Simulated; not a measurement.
# Y4C6Li2H2, r2SCAN: a self-consistent calculation at fixed positions

Program: an electronic-structure code (development build), plane waves with its own PAW datasets. The cell is a known structure type with other elements put in, at an estimated volume. It was generated, and needn't be a real material.

## Input

Lengths are in Å, energies in eV and positions fractional. Keys for the starting density, mixing and convergence are left out.

```yaml
crystal:
  lattice:
    - [6.852533, 0.0, 0.0]
    - [0.0, 6.852533, 0.0]
    - [0.0, 0.0, 3.767708]
  atoms:
    - { symbol: "Y", position: [0.18142, 0.68142, 0.5] }
    - { symbol: "Y", position: [0.31858, 0.18142, 0.5] }
    - { symbol: "Y", position: [0.81858, 0.31858, 0.5] }
    - { symbol: "Y", position: [0.68142, 0.81858, 0.5] }
    - { symbol: C, position: [0.63735, 0.13735, 0.0] }
    - { symbol: C, position: [0.86265, 0.63735, 0.0] }
    - { symbol: C, position: [0.36265, 0.86265, 0.0] }
    - { symbol: C, position: [0.13735, 0.36265, 0.0] }
    - { symbol: C, position: [0.0, 0.5, 0.0] }
    - { symbol: C, position: [0.5, 0.0, 0.0] }
    - { symbol: Li, position: [0.0, 0.0, 0.0] }
    - { symbol: Li, position: [0.5, 0.5, 0.0] }
    - { symbol: H, position: [0.0, 0.0, 0.5] }
    - { symbol: H, position: [0.5, 0.5, 0.5] }
kpoints:
  mp_grid: { grid: [3, 3, 5], shift: [0.0, 0.0, 0.0] }
magnetization:
  spin_polarized: false
scf:
  occupations: { method: cold, width: 0.0376 }
  lower_state_search: "off"
hamiltonian:
  pseudopotentials: { kind: paw }
  xc: r2scan
basis:
  ecutwfc: 500
```

## Result

- Free energy: -17395.0633 eV per cell, -1242.5045 eV per atom (its zero depends on the PAW datasets)
- Energy extrapolated to zero smearing: -17395.0625 eV per cell
- Valence electrons: 76
- k-points at the start of the run: 9
- Spin: not polarised

Electrons near each atom are the smooth valence density's integral over a sphere (radii in Å: Y 1.40, C 1.06, Li 1.40, H 0.66). The spheres may overlap, only waves up to 11 Å⁻¹ are summed, and the values aren't ionic charges.

| Atom | Electrons |
|---|---|
| Y 1 | 8.94 |
| Y 2 | 8.94 |
| Y 3 | 8.94 |
| Y 4 | 8.94 |
| C 5 | 4.15 |
| C 6 | 4.15 |
| C 7 | 4.15 |
| C 8 | 4.15 |
| C 9 | 4.79 |
| C 10 | 4.79 |
| Li 11 | 2.88 |
| Li 12 | 2.88 |
| H 13 | 0.65 |
| H 14 | 0.65 |

Long-wave Fourier components of the smooth valence density, as its integral over the cell times exp(-iG·r), in electrons:

| h k l | d, Å | Re | Im |
|---|---|---|---|
| 1 1 0 | 4.846 | -11.0 | 0.00 |
| 1 -1 0 | 4.846 | -11.0 | 0.00 |
| 0 0 1 | 3.768 | -6.61 | 0.00 |
| 0 2 0 | 3.426 | -6.79 | 0.00 |
| 2 0 0 | 3.426 | -6.79 | 0.00 |
| 1 2 0 | 3.064 | -7.26 | 0.00 |
| 1 -2 0 | 3.064 | 7.26 | 0.00 |
| 2 1 0 | 3.064 | 7.26 | 0.00 |
| 2 -1 0 | 3.064 | -7.26 | 0.00 |
| 1 1 1 | 2.974 | -2.66 | 0.00 |
| 1 1 -1 | 2.974 | -2.66 | 0.00 |
| 1 -1 1 | 2.974 | -2.66 | 0.00 |
| 1 -1 -1 | 2.974 | -2.66 | 0.00 |
| 0 2 1 | 2.535 | 15.6 | 0.00 |

This state isn't known to be the ground state.
